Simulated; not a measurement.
# ZrGaNi2, PBE: a self-consistent calculation at fixed positions

Program: an electronic-structure code (development build), plane waves with its own PAW datasets. The cell is strained, with displaced atoms. It was generated, and needn't be a real material.

## Input

Lengths are in Å, energies in eV and positions fractional. Keys for the starting density, mixing and convergence are left out.

```yaml
crystal:
  lattice:
    - [0.012352, 3.171533, 3.139309]
    - [3.144719, 0.00546, 3.146201]
    - [3.11736, 3.151065, 0.032819]
  atoms:
    - { symbol: Zr, position: [0.478374, 0.572302, 0.447371] }
    - { symbol: Ga, position: [0.030793, 0.945713, 0.965321] }
    - { symbol: Ni, position: [0.261403, 0.238066, 0.245898] }
    - { symbol: Ni, position: [0.751672, 0.758819, 0.697837] }
kpoints:
  mp_grid: { grid: [5, 5, 5], shift: [0.0, 0.5, 0.5] }
magnetization:
  spin_polarized: false
scf:
  occupations: { method: fermi_dirac }
  lower_state_search: "off"
hamiltonian:
  pseudopotentials: { kind: paw }
  xc: pbe
basis:
  ecutwfc: 420
```

## Result

- Free energy: -19647.8666 eV per cell, -4911.9667 eV per atom (its zero depends on the PAW datasets)
- Energy extrapolated to zero smearing: -19647.8209 eV per cell
- Valence electrons: 61
- k-points at the start of the run: 63
- Spin: not polarised

Electrons near each atom are the smooth valence density's integral over a sphere (radii in Å: Zr 1.40, Ga 1.40, Ni 1.38). The spheres may overlap, only waves up to 11 Å⁻¹ are summed, and the values aren't ionic charges.

| Atom | Electrons |
|---|---|
| Zr 1 | 10.11 |
| Ga 2 | 12.18 |
| Ni 3 | 17.73 |
| Ni 4 | 17.70 |

Long-wave Fourier components of the smooth valence density, as the integral over the cell of the density times exp(-iG·r), in electrons:

| h k l | d, Å | Re | Im |
|---|---|---|---|
| 1 1 1 | 3.641 | 5.54 | 4.00 |
| 0 1 0 | 3.633 | 4.91 | 6.56 |
| 1 0 0 | 3.622 | 1.78 | -2.87 |
| 0 0 1 | 3.591 | -1.40 | -0.95 |
| 1 0 1 | 3.159 | -12.3 | -0.64 |
| 1 1 0 | 3.126 | -12.7 | 0.27 |
| 0 1 1 | 3.125 | -13.2 | -1.00 |
| 2 1 1 | 2.231 | 33.6 | 4.20 |
| 1 -1 0 | 2.227 | 32.2 | -2.86 |
| 1 2 1 | 2.224 | 31.5 | 6.77 |
| 1 1 2 | 2.216 | 30.5 | 12.3 |
| 0 1 -1 | 2.213 | 31.9 | -5.41 |
| 1 0 -1 | 2.196 | 32.3 | -8.51 |
| 2 0 1 | 1.906 | 8.44 | -2.35 |

This state isn't known to be the ground state. Spin polarisation was switched off, and a magnetic state may lie much lower.
